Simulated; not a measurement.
# Mn2Rb2S4, r2SCAN: a self-consistent calculation at fixed positions

Program: an electronic-structure code (development build), plane waves with its own PAW datasets. The cell is a known structure type with other elements put in, at an estimated volume. It was generated, and needn't be a real material.

## Input

Lengths are in Å, energies in eV and positions fractional. Keys for the starting density, mixing and convergence are left out.

```yaml
crystal:
  lattice:
    - [3.69134689, 5.99211398, 0.0]
    - [3.69134689, -5.99211398, 0.0]
    - [2.07908226, 0.0, -5.14592043]
  atoms:
    - { symbol: Mn, position: [0.9976, 0.0024, 0.75], spin: 4.5 }
    - { symbol: Mn, position: [0.0024, 0.9976, 0.25], spin: -4.5 }
    - { symbol: Rb, position: [0.3553, 0.6447, 0.75] }
    - { symbol: Rb, position: [0.6447, 0.3553, 0.25] }
    - { symbol: S, position: [0.2966, 0.0844, 0.9019] }
    - { symbol: S, position: [0.9156, 0.7034, 0.5981] }
    - { symbol: S, position: [0.7034, 0.9156, 0.0981] }
    - { symbol: S, position: [0.0844, 0.2966, 0.4019] }
kpoints:
  mp_grid: { grid: [3, 3, 4], shift: [0.5, 0.5, 0.0] }
magnetization:
  spin_polarized: true
scf:
  occupations: { method: fermi_dirac }
hamiltonian:
  pseudopotentials: { kind: paw }
  xc: r2scan
basis:
  ecutwfc: 500
```

## Result

- Free energy: -17996.1198 eV per cell, -2249.5150 eV per atom (its zero depends on the PAW datasets)
- Energy extrapolated to zero smearing: -17996.0094 eV per cell
- Valence electrons: 72
- k-points at the start of the run: 14
- Spin: collinear
- Total spin moment of the cell: about 0.0 μB

Electrons near each atom are the smooth valence density's integral over a sphere (radii in Å: Mn 1.40, Rb 1.40, S 1.32). The spheres may overlap, only waves up to 11 Å⁻¹ are summed, and the values aren't ionic charges. The spin moments are the program's own, from other spheres that don't overlap.

| Atom | Electrons | Spin moment, μB |
|---|---|---|
| Mn 1 | 14.58 | 3.27 |
| Mn 2 | 14.58 | -3.27 |
| Rb 3 | 7.45 | 0.00 |
| Rb 4 | 7.45 | 0.00 |
| S 5 | 5.36 | 0.00 |
| S 6 | 5.36 | 0.00 |
| S 7 | 5.36 | 0.00 |
| S 8 | 5.36 | 0.00 |

Long-wave Fourier components of the smooth valence density, as its integral over the cell times exp(-iG·r), in electrons:

| h k l | d, Å | Re | Im |
|---|---|---|---|
| 1 -1 0 | 5.992 | 28.0 | 0.00 |
| 0 1 0 | 5.944 | 23.7 | 0.00 |
| 1 0 0 | 5.944 | 23.7 | 0.00 |
| 0 1 1 | 4.725 | -3.45 | 0.00 |
| 1 0 1 | 4.725 | 3.45 | 0.00 |
| 1 -1 1 | 3.904 | -2.81 | 0.00 |
| 1 -1 -1 | 3.904 | 2.81 | 0.00 |
| 1 -2 0 | 3.450 | 29.1 | 0.00 |
| 2 -1 0 | 3.450 | 29.1 | 0.00 |
| 1 1 0 | 3.423 | 22.5 | 0.00 |
| 0 1 -1 | 3.384 | 14.9 | 0.00 |
| 1 0 -1 | 3.384 | -14.9 | 0.00 |
| 1 -2 -1 | 3.154 | 3.08 | 0.00 |
| 2 -1 1 | 3.154 | -3.08 | 0.00 |

This state isn't known to be the ground state.
